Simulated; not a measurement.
# K4Hg2O4, a composed functional: a self-consistent calculation at fixed positions

Program: an electronic-structure code (development build), plane waves with its own PAW datasets. The cell is a slab in vacuum. It was generated, and needn't be a real material.

## Input

Lengths are in Å, energies in eV and positions fractional. Keys for the starting density, mixing and convergence are left out.

```yaml
crystal:
  lattice:
    - [7.356655, 0.0, 0.0]
    - [1.970908, -5.259596, 0.0]
    - [0.0, 0.0, 15.927266]
  atoms:
    - { symbol: K, position: [0.370054, 0.573555, 0.084605] }
    - { symbol: K, position: [0.366403, 0.048777, 0.261217] }
    - { symbol: K, position: [0.667425, 0.906388, 0.092986] }
    - { symbol: K, position: [0.705884, 0.369546, 0.262513] }
    - { symbol: Hg, position: [0.011924, 0.208083, 0.087889] }
    - { symbol: Hg, position: [0.041562, 0.711508, 0.269289] }
    - { symbol: O, position: [0.72321, 0.392763, 0.087449] }
    - { symbol: O, position: [0.745922, 0.848418, 0.272771] }
    - { symbol: O, position: [0.298325, 0.109346, 0.089612] }
    - { symbol: O, position: [0.328216, 0.549871, 0.258495] }
kpoints:
  mp_grid: { grid: [3, 4, 1], shift: [0.5, 0.0, 0.0] }
magnetization:
  spin_polarized: false
scf:
  occupations: { method: fermi_dirac }
  lower_state_search: "off"
hamiltonian:
  pseudopotentials: { kind: paw }
  xc: { exchange: rpbe, correlation: pbe }
basis:
  ecutwfc: 420
```

## Result

- Free energy: -36101.3589 eV per cell, -3610.1359 eV per atom (its zero depends on the PAW datasets)
- Energy extrapolated to zero smearing: -36101.3589 eV per cell
- Valence electrons: 100
- k-points at the start of the run: 7
- Spin: not polarised

Electrons near each atom are the smooth valence density's integral over a sphere (radii in Å: K 1.40, Hg 1.40, O 0.95). The spheres may overlap, only waves up to 11 Å⁻¹ are summed, and the values aren't ionic charges.

| Atom | Electrons |
|---|---|
| K 1 | 7.88 |
| K 2 | 7.86 |
| K 3 | 7.86 |
| K 4 | 7.86 |
| Hg 5 | 18.82 |
| Hg 6 | 18.79 |
| O 7 | 5.58 |
| O 8 | 5.54 |
| O 9 | 5.58 |
| O 10 | 5.58 |

Long-wave Fourier components of the smooth valence density, as its integral over the cell times exp(-iG·r), in electrons:

| h k l | d, Å | Re | Im |
|---|---|---|---|
| 0 0 1 | 15.927 | 36.8 | -74.7 |
| 0 0 2 | 7.964 | -24.9 | -32.5 |
| 1 0 0 | 6.889 | 13.1 | -2.30 |
| 1 0 1 | 6.323 | 1.63 | -10.4 |
| 1 0 -1 | 6.323 | 5.74 | 9.53 |
| 0 0 3 | 5.309 | 8.41 | -1.82 |
| 0 1 0 | 5.260 | -0.36 | -0.90 |
| 1 0 2 | 5.210 | -3.97 | -0.71 |
| 1 0 -2 | 5.210 | -3.40 | 4.23 |
| 1 1 0 | 5.140 | 2.85 | -0.67 |
| 0 1 1 | 4.994 | 10.0 | -14.2 |
| 0 1 -1 | 4.994 | -3.47 | -17.9 |
| 1 1 1 | 4.891 | 10.6 | -18.3 |
| 1 1 -1 | 4.891 | -4.58 | -16.1 |

This state isn't known to be the ground state.
